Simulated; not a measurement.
# As2Bi4, PBE: a self-consistent calculation at fixed positions

Program: an electronic-structure code (development build), plane waves with its own PAW datasets. The cell is a known structure type with other elements put in, at an estimated volume. It was generated, and needn't be a real material.

## Input

Lengths are in Å, energies in eV and positions fractional. Keys for the starting density, mixing and convergence are left out.

```yaml
crystal:
  lattice:
    - [4.58632, 0.0, 0.0]
    - [0.0, 4.58632, 0.0]
    - [0.0, 0.0, 7.194274]
  atoms:
    - { symbol: As, position: [0.0, 0.5, 0.709] }
    - { symbol: As, position: [0.5, 0.0, 0.291] }
    - { symbol: Bi, position: [0.0, 0.0, 0.0] }
    - { symbol: Bi, position: [0.5, 0.5, 0.0] }
    - { symbol: Bi, position: [0.0, 0.5, 0.303] }
    - { symbol: Bi, position: [0.5, 0.0, 0.697] }
kpoints:
  mp_grid: { grid: [4, 4, 3], shift: [0.5, 0.5, 0.0] }
magnetization:
  spin_polarized: false
scf:
  occupations: { method: fermi_dirac }
  lower_state_search: "off"
hamiltonian:
  pseudopotentials: { kind: paw }
  xc: pbe
basis:
  ecutwfc: 420
```

## Result

- Free energy: -59295.7710 eV per cell, -9882.6285 eV per atom (its zero depends on the PAW datasets)
- Energy extrapolated to zero smearing: -59295.7164 eV per cell
- Valence electrons: 90
- k-points at the start of the run: 6
- Spin: not polarised

Electrons near each atom are the smooth valence density's integral over a sphere (radii in Å: As 1.40, Bi 1.40). The spheres may overlap, only waves up to 11 Å⁻¹ are summed, and the values aren't ionic charges.

| Atom | Electrons |
|---|---|
| As 1 | 13.89 |
| As 2 | 13.89 |
| Bi 3 | 12.90 |
| Bi 4 | 12.90 |
| Bi 5 | 12.82 |
| Bi 6 | 12.82 |

Long-wave Fourier components of the smooth valence density, as its integral over the cell times exp(-iG·r), in electrons:

| h k l | d, Å | Re | Im |
|---|---|---|---|
| 0 0 1 | 7.194 | 10.6 | 0.00 |
| 0 1 1 | 3.867 | 0.00 | -3.69 |
| 0 1 -1 | 3.867 | 0.00 | 3.69 |
| 1 0 1 | 3.867 | 0.00 | 3.69 |
| 1 0 -1 | 3.867 | 0.00 | -3.69 |
| 0 0 2 | 3.597 | -15.4 | 0.00 |
| 1 1 0 | 3.243 | -21.1 | 0.00 |
| 1 -1 0 | 3.243 | -21.1 | 0.00 |
| 1 1 1 | 2.957 | 25.5 | 0.00 |
| 1 1 -1 | 2.957 | 25.5 | 0.00 |
| 1 -1 1 | 2.957 | 25.5 | 0.00 |
| 1 -1 -1 | 2.957 | 25.5 | 0.00 |
| 0 1 2 | 2.830 | 0.00 | 0.44 |
| 0 1 -2 | 2.830 | 0.00 | -0.44 |

This state isn't known to be the ground state.
